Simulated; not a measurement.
# O2In2S4, a composed functional: a self-consistent calculation at fixed positions

Program: an electronic-structure code (development build), plane waves with its own PAW datasets. The cell is a known structure type with other elements put in, at an estimated volume. It was generated, and needn't be a real material.

## Input

Lengths are in Å, energies in eV and positions fractional. Keys for the starting density, mixing and convergence are left out.

```yaml
crystal:
  lattice:
    - [0.0, 5.405204, 0.0]
    - [5.405204, 0.0, 0.0]
    - [2.702602, 2.702602, -5.417941]
  atoms:
    - { symbol: O, position: [0.0, 0.0, 0.0] }
    - { symbol: O, position: [0.75, 0.25, 0.5] }
    - { symbol: In, position: [0.5, 0.5, 0.0] }
    - { symbol: In, position: [0.25, 0.75, 0.5] }
    - { symbol: S, position: [0.375, 0.325, 0.75] }
    - { symbol: S, position: [0.675, 0.125, 0.25] }
    - { symbol: S, position: [0.875, 0.925, 0.75] }
    - { symbol: S, position: [0.075, 0.625, 0.25] }
kpoints:
  mp_grid: { grid: [2, 2, 2], shift: [0, 0, 0] }
magnetization:
  spin_polarized: false
scf:
  occupations: { method: fermi_dirac }
hamiltonian:
  pseudopotentials: { kind: paw }
  xc: { exchange: pbe, correlation: pbe, exx: { coeff: 0.146 } }
basis:
  ecutwfc: 420
```

## Result

The hybrid ran on the mesh above. Its free energy and density were then corrected to a 4×4×4 mesh, by adding the change that a PBE run showed between the two meshes.

- Free energy: -15935.0266 eV per cell, -1991.8783 eV per atom (its zero depends on the PAW datasets)
- Valence electrons: 62
- k-points at the start of the run: 4
- Spin: not polarised

Electrons near each atom are the smooth valence density's integral over a sphere (radii in Å: O 0.95, In 1.40, S 1.32). The spheres may overlap, only waves up to 11 Å⁻¹ are summed, and the values aren't ionic charges.

| Atom | Electrons |
|---|---|
| O 1 | 5.39 |
| O 2 | 5.39 |
| In 3 | 11.50 |
| In 4 | 11.50 |
| S 5 | 5.17 |
| S 6 | 5.17 |
| S 7 | 5.17 |
| S 8 | 5.17 |

Long-wave Fourier components of the smooth valence density, as its integral over the cell times exp(-iG·r), in electrons:

| h k l | d, Å | Re | Im |
|---|---|---|---|
| 0 1 0 | 4.837 | -2.91 | 2.91 |
| 0 1 1 | 4.837 | -2.91 | -2.91 |
| 1 0 0 | 4.837 | -2.91 | -2.91 |
| 1 0 1 | 4.837 | -2.91 | 2.91 |
| 1 1 0 | 3.123 | 24.4 | 10.5 |
| 1 1 2 | 3.123 | 24.4 | -10.5 |
| 1 -1 1 | 3.123 | 24.4 | 10.5 |
| 1 -1 -1 | 3.123 | 24.4 | -10.5 |
| 0 1 2 | 3.003 | -4.31 | 4.31 |
| 0 1 -1 | 3.003 | -4.31 | -4.31 |
| 1 0 2 | 3.003 | -4.31 | -4.31 |
| 1 0 -1 | 3.003 | -4.31 | 4.31 |
| 0 0 2 | 2.709 | 13.4 | 0.00 |
| 0 2 1 | 2.703 | 14.3 | 0.00 |

This state isn't known to be the ground state.
